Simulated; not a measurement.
# In3Nd, PBE: a self-consistent calculation at fixed positions

Program: an electronic-structure code (development build), plane waves with its own PAW datasets. The cell is a known structure type with other elements put in, then strained and with its atoms displaced. It was generated, and needn't be a real material.

## Input

Lengths are in Å, energies in eV and positions fractional. Keys for the starting density, mixing and convergence are left out.

```yaml
crystal:
  lattice:
    - [4.537719, -0.113503, -0.111714]
    - [-0.113503, 4.589345, 0.161701]
    - [-0.111714, 0.161701, 4.596373]
  atoms:
    - { symbol: In, position: [0.053576, 0.485551, 0.486755] }
    - { symbol: In, position: [0.508112, 0.06815, 0.50017] }
    - { symbol: In, position: [0.563119, 0.529901, 0.975703] }
    - { symbol: Nd, position: [0.973771, 0.984226, 0.009734], spin: 3.0 }
kpoints:
  mp_grid: { grid: [4, 4, 4], shift: [0.5, 0.0, 0.5] }
magnetization:
  spin_polarized: true
scf:
  occupations: { method: cold, width: 0.0363 }
hamiltonian:
  pseudopotentials: { kind: paw }
  xc: pbe
basis:
  ecutwfc: 420
```

## Result

- Free energy: -24125.2083 eV per cell, -6031.3021 eV per atom (its zero depends on the PAW datasets)
- Energy extrapolated to zero smearing: -24125.2081 eV per cell
- Valence electrons: 53
- k-points at the start of the run: 32
- Spin: collinear
- Total spin moment of the cell: about 3.5 μB

Electrons near each atom are the smooth valence density's integral over a sphere (radii in Å: In 1.40, Nd 1.40). The spheres may overlap, only waves up to 11 Å⁻¹ are summed, and the values aren't ionic charges. The spin moments are the program's own, from other spheres that don't overlap.

| Atom | Electrons | Spin moment, μB |
|---|---|---|
| In 1 | 11.56 | 0.01 |
| In 2 | 11.56 | 0.01 |
| In 3 | 11.59 | 0.01 |
| Nd 4 | 11.72 | 3.19 |

Long-wave Fourier components of the smooth valence density, as the integral over the cell of the density times exp(-iG·r), in electrons:

| h k l | d, Å | Re | Im |
|---|---|---|---|
| 0 0 1 | 4.584 | -0.32 | 0.09 |
| 0 1 0 | 4.577 | -0.94 | -2.19 |
| 1 0 0 | 4.530 | -0.14 | 2.70 |
| 0 1 1 | 3.356 | -0.19 | 5.47 |
| 1 0 -1 | 3.299 | 0.86 | 8.87 |
| 1 -1 0 | 3.298 | 0.25 | -0.82 |
| 1 0 1 | 3.150 | -0.58 | 4.21 |
| 1 1 0 | 3.146 | -1.44 | 3.02 |
| 0 1 -1 | 3.133 | 0.07 | 7.04 |
| 1 -1 -1 | 2.789 | 25.2 | -2.59 |
| 1 1 1 | 2.612 | 23.5 | -5.81 |
| 1 -1 1 | 2.578 | 23.8 | -0.14 |
| 1 1 -1 | 2.576 | 21.6 | -7.80 |
| 0 0 2 | 2.292 | 20.9 | 2.11 |

This state isn't known to be the ground state. An open f shell has many self-consistent states, and a run often ends in a higher one.
